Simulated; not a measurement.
# N2Nb2Cr2, CAM-B3LYP: a self-consistent calculation at fixed positions

Program: an electronic-structure code (development build), plane waves with its own PAW datasets. The cell is strained, with displaced atoms. It was generated, and needn't be a real material.

## Input

Lengths are in Å, energies in eV and positions fractional. Keys for the starting density, mixing and convergence are left out.

```yaml
crystal:
  lattice:
    - [3.03646, 0.019174, -0.01845]
    - [0.019174, 3.02724, 0.007689]
    - [-0.0449, 0.018711, 7.443217]
  atoms:
    - { symbol: "N", position: [0.028801, 0.546953, 0.358124] }
    - { symbol: "N", position: [0.512931, 0.021957, 0.671144] }
    - { symbol: Nb, position: [0.022719, 0.515301, 0.648003] }
    - { symbol: Nb, position: [0.513987, 0.992411, 0.316046] }
    - { symbol: Cr, position: [0.07415, 0.48768, 0.076825] }
    - { symbol: Cr, position: [0.507109, 0.980382, 0.940816] }
kpoints:
  mp_grid: { grid: [4, 4, 2], shift: [0, 0, 0] }
magnetization:
  spin_polarized: false
scf:
  occupations: { method: fermi_dirac, width: 0.1099 }
hamiltonian:
  pseudopotentials: { kind: paw }
  xc: cam_b3lyp
basis:
  ecutwfc: 420
```

## Result

The hybrid ran on the mesh above. Its free energy and density were then corrected to a 6×6×3 mesh, by adding the change that a BLYP run showed between the two meshes.

- Free energy: -16672.6081 eV per cell, -2778.7680 eV per atom (its zero depends on the PAW datasets)
- Valence electrons: 64
- k-points at the start of the run: 20
- Spin: not polarised

Electrons near each atom are the smooth valence density's integral over a sphere (radii in Å: N 1.02, Nb 1.40, Cr 1.40). The spheres may overlap, only waves up to 11 Å⁻¹ are summed, and the values aren't ionic charges.

| Atom | Electrons |
|---|---|
| N 1 | 5.21 |
| N 2 | 5.13 |
| Nb 3 | 11.63 |
| Nb 4 | 11.72 |
| Cr 5 | 14.11 |
| Cr 6 | 14.05 |

Long-wave Fourier components of the smooth valence density, as the integral over the cell of the density times exp(-iG·r), in electrons:

| h k l | d, Å | Re | Im |
|---|---|---|---|
| 0 0 1 | 7.443 | 7.06 | -2.14 |
| 0 0 2 | 3.721 | 3.05 | -2.92 |
| 1 0 0 | 3.036 | -1.14 | -4.63 |
| 0 1 0 | 3.027 | 0.14 | 1.98 |
| 1 0 -1 | 2.823 | -1.46 | -1.11 |
| 0 1 1 | 2.809 | 2.22 | 1.43 |
| 1 0 1 | 2.799 | -4.42 | -4.30 |
| 0 1 -1 | 2.799 | 1.76 | -2.35 |
| 0 0 3 | 2.481 | 20.1 | 1.24 |
| 1 0 -2 | 2.367 | 4.53 | 12.4 |
| 0 1 2 | 2.354 | -3.58 | 15.1 |
| 0 1 -2 | 2.342 | 0.39 | -14.8 |
| 1 0 2 | 2.339 | -2.32 | -15.9 |
| 1 1 0 | 2.157 | -26.4 | 4.91 |

This state isn't known to be the ground state. Spin polarisation was switched off, and a magnetic state may lie much lower.
